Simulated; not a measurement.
# Pb2Ag2Br2O2, HSE06: a self-consistent calculation at fixed positions

Program: an electronic-structure code (development build), plane waves with its own PAW datasets. The cell matches entry 1509154 of the Crystallography Open Database, at 0.991 times its volume per atom.

## Input

Lengths are in Å, energies in eV and positions fractional. Keys for the starting density, mixing and convergence are left out.

```yaml
crystal:
  lattice:
    - [3.969102, 0.0, 0.0]
    - [0.0, 3.969102, 0.0]
    - [0.0, 0.0, 11.036916]
  atoms:
    - { symbol: Pb, position: [0.25, 0.25, 0.8912] }
    - { symbol: Pb, position: [0.75, 0.75, 0.1088] }
    - { symbol: Ag, position: [0.25, 0.25, 0.3447] }
    - { symbol: Ag, position: [0.75, 0.75, 0.6553] }
    - { symbol: Br, position: [0.25, 0.25, 0.596] }
    - { symbol: Br, position: [0.75, 0.75, 0.404] }
    - { symbol: O, position: [0.75, 0.25, 0.0] }
    - { symbol: O, position: [0.25, 0.75, 0.0] }
kpoints:
  mp_grid: { grid: [3, 3, 1], shift: [0, 0, 0] }
magnetization:
  spin_polarized: false
scf:
  occupations: { method: methfessel_paxton, width: 0.129 }
hamiltonian:
  pseudopotentials: { kind: paw }
  xc: hse06
basis:
  ecutwfc: 420
```

## Result

The hybrid ran on the mesh above. Its free energy and density were then corrected to a 5×5×2 mesh, by adding the change that a PBE run showed between the two meshes.

- Free energy: -45711.5969 eV per cell, -5713.9496 eV per atom (its zero depends on the PAW datasets)
- Valence electrons: 92
- k-points at the start of the run: 3
- Spin: not polarised

Electrons near each atom are the smooth valence density's integral over a sphere (radii in Å: Pb 1.40, Ag 1.40, Br 1.40, O 0.95). The spheres may overlap, only waves up to 11 Å⁻¹ are summed, and the values aren't ionic charges.

| Atom | Electrons |
|---|---|
| Pb 1 | 11.97 |
| Pb 2 | 11.97 |
| Ag 3 | 17.86 |
| Ag 4 | 17.86 |
| Br 5 | 6.13 |
| Br 6 | 6.13 |
| O 7 | 5.67 |
| O 8 | 5.67 |

Long-wave Fourier components of the smooth valence density, as its integral over the cell times exp(-iG·r), in electrons:

| h k l | d, Å | Re | Im |
|---|---|---|---|
| 0 0 1 | 11.037 | 0.91 | 0.00 |
| 0 0 2 | 5.519 | 7.34 | 0.00 |
| 0 1 1 | 3.735 | -7.76 | 0.00 |
| 0 1 -1 | 3.735 | 7.76 | 0.00 |
| 1 0 1 | 3.735 | -7.76 | 0.00 |
| 1 0 -1 | 3.735 | 7.76 | 0.00 |
| 0 0 3 | 3.679 | 31.6 | 0.00 |
| 0 1 2 | 3.222 | 34.4 | 0.00 |
| 0 1 -2 | 3.222 | -34.4 | 0.00 |
| 1 0 2 | 3.222 | 34.4 | 0.00 |
| 1 0 -2 | 3.222 | -34.4 | 0.00 |
| 1 1 0 | 2.807 | -34.4 | 0.00 |
| 1 -1 0 | 2.807 | 34.4 | 0.00 |
| 0 0 4 | 2.759 | -25.0 | 0.00 |

This state isn't known to be the ground state.
